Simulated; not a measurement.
# LaRu2Si2, PBE: a self-consistent calculation at fixed positions

Program: an electronic-structure code (development build), plane waves with its own PAW datasets. The cell is strained, with displaced atoms. It was generated, and needn't be a real material.

## Input

Lengths are in Å, energies in eV and positions fractional. Keys for the starting density, mixing and convergence are left out.

```yaml
crystal:
  lattice:
    - [0.000839, 4.237236, 0.000349]
    - [4.235645, 0.000839, 0.00039]
    - [2.117782, 2.118626, -4.994875]
  atoms:
    - { symbol: La, position: [0.010991, 0.991134, 0.026698] }
    - { symbol: Ru, position: [0.757923, 0.235738, 0.526692] }
    - { symbol: Ru, position: [0.206919, 0.732413, 0.527827] }
    - { symbol: Si, position: [0.365569, 0.397691, 0.229057] }
    - { symbol: Si, position: [0.622224, 0.596239, 0.77764] }
kpoints:
  mp_grid: { grid: [5, 5, 4], shift: [0.5, 0.5, 0.0] }
magnetization:
  spin_polarized: false
scf:
  occupations: { method: fermi_dirac }
  lower_state_search: "off"
hamiltonian:
  pseudopotentials: { kind: paw }
  xc: pbe
basis:
  ecutwfc: 420
```

## Result

- Free energy: -19282.3023 eV per cell, -3856.4605 eV per atom (its zero depends on the PAW datasets)
- Energy extrapolated to zero smearing: -19282.2462 eV per cell
- Valence electrons: 51
- k-points at the start of the run: 51
- Spin: not polarised

Electrons near each atom are the smooth valence density's integral over a sphere (radii in Å: La 1.40, Ru 1.40, Si 1.40). The spheres may overlap, only waves up to 11 Å⁻¹ are summed, and the values aren't ionic charges.

| Atom | Electrons |
|---|---|
| La 1 | 8.27 |
| Ru 2 | 15.21 |
| Ru 3 | 15.22 |
| Si 4 | 3.69 |
| Si 5 | 3.93 |

Long-wave Fourier components of the smooth valence density, as its integral over the cell times exp(-iG·r), in electrons:

| h k l | d, Å | Re | Im |
|---|---|---|---|
| 0 0 1 | 4.995 | -18.0 | 3.28 |
| 1 0 0 | 3.901 | 6.94 | -0.09 |
| 1 0 1 | 3.901 | -1.15 | -1.21 |
| 0 1 0 | 3.900 | 2.47 | 0.24 |
| 0 1 1 | 3.899 | 3.29 | -0.67 |
| 1 1 1 | 2.996 | -12.9 | -1.39 |
| 1 -1 0 | 2.995 | -13.0 | -0.67 |
| 1 0 -1 | 2.619 | 1.21 | -0.42 |
| 0 1 -1 | 2.618 | 3.82 | 0.77 |
| 1 0 2 | 2.618 | 5.89 | -1.81 |
| 0 1 2 | 2.618 | 3.68 | -0.85 |
| 1 1 0 | 2.570 | 18.9 | 3.35 |
| 1 1 2 | 2.569 | 19.0 | -3.11 |
| 1 -1 1 | 2.569 | 19.3 | -3.42 |

This state isn't known to be the ground state.
